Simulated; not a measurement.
# Ni4Pu2, a composed functional: a self-consistent calculation at fixed positions

Program: an electronic-structure code (development build), plane waves with its own PAW datasets. The cell matches entry 1522812 of the Crystallography Open Database, at 1.047 times its volume per atom.

## Input

Lengths are in Å, energies in eV and positions fractional. Keys for the starting density, mixing and convergence are left out.

```yaml
crystal:
  lattice:
    - [0.0, 3.635227, 3.635227]
    - [3.635227, 0.0, 3.635227]
    - [3.635227, 3.635227, 0.0]
  atoms:
    - { symbol: Ni, position: [0.625, 0.625, 0.625] }
    - { symbol: Ni, position: [0.125, 0.625, 0.625] }
    - { symbol: Ni, position: [0.625, 0.625, 0.125] }
    - { symbol: Ni, position: [0.625, 0.125, 0.625] }
    - { symbol: Pu, position: [0.0, 0.0, 0.0] }
    - { symbol: Pu, position: [0.25, 0.25, 0.25] }
kpoints:
  mp_grid: { grid: [3, 3, 3], shift: [0, 0, 0] }
magnetization:
  spin_polarized: false
scf:
  occupations: { method: methfessel_paxton, width: 0.0748 }
hamiltonian:
  pseudopotentials: { kind: paw }
  xc:
    exchange: pbe
    correlation: pbe
    exx: { coeff: 0.206, omega: 0.252 }
basis:
  ecutwfc: 420
```

## Result

The hybrid ran on the mesh above. Its free energy and density were then corrected to a 4×4×4 mesh, by adding the change that a PBE run showed between the two meshes.

- Free energy: -53487.0538 eV per cell, -8914.5090 eV per atom (its zero depends on the PAW datasets)
- Valence electrons: 104
- Spin: not polarised

Electrons near each atom are the smooth valence density's integral over a sphere (radii in Å: Ni 1.38, Pu 1.40). The spheres may overlap, only waves up to 11 Å⁻¹ are summed, and the values aren't ionic charges.

| Atom | Electrons |
|---|---|
| Ni 1 | 17.78 |
| Ni 2 | 17.78 |
| Ni 3 | 17.78 |
| Ni 4 | 17.78 |
| Pu 5 | 13.37 |
| Pu 6 | 13.36 |

Long-wave Fourier components of the smooth valence density, as the integral over the cell of the density times exp(-iG·r), in electrons:

| h k l | d, Å | Re | Im |
|---|---|---|---|
| 0 1 0 | 4.198 | -11.5 | 11.5 |
| 1 0 0 | 4.198 | -11.5 | 11.5 |
| 1 1 1 | 4.198 | -11.5 | -11.5 |
| 0 0 1 | 4.198 | -11.5 | 11.5 |
| 1 0 1 | 3.635 | -0.01 | -0.02 |
| 1 1 0 | 3.635 | 0.03 | 0.00 |
| 1 -1 0 | 2.571 | 11.6 | 0.01 |
| 0 1 -1 | 2.571 | 11.7 | 0.04 |
| 1 0 -1 | 2.571 | 11.6 | -0.01 |
| 1 2 1 | 2.571 | 11.7 | 0.00 |
| 2 1 1 | 2.571 | 11.7 | 0.00 |
| 1 1 2 | 2.571 | 11.6 | 0.03 |
| 0 2 1 | 2.192 | 20.3 | 20.2 |
| 1 -1 1 | 2.192 | 20.2 | -20.3 |

This state isn't known to be the ground state. Spin polarisation was switched off, and a magnetic state may lie much lower.
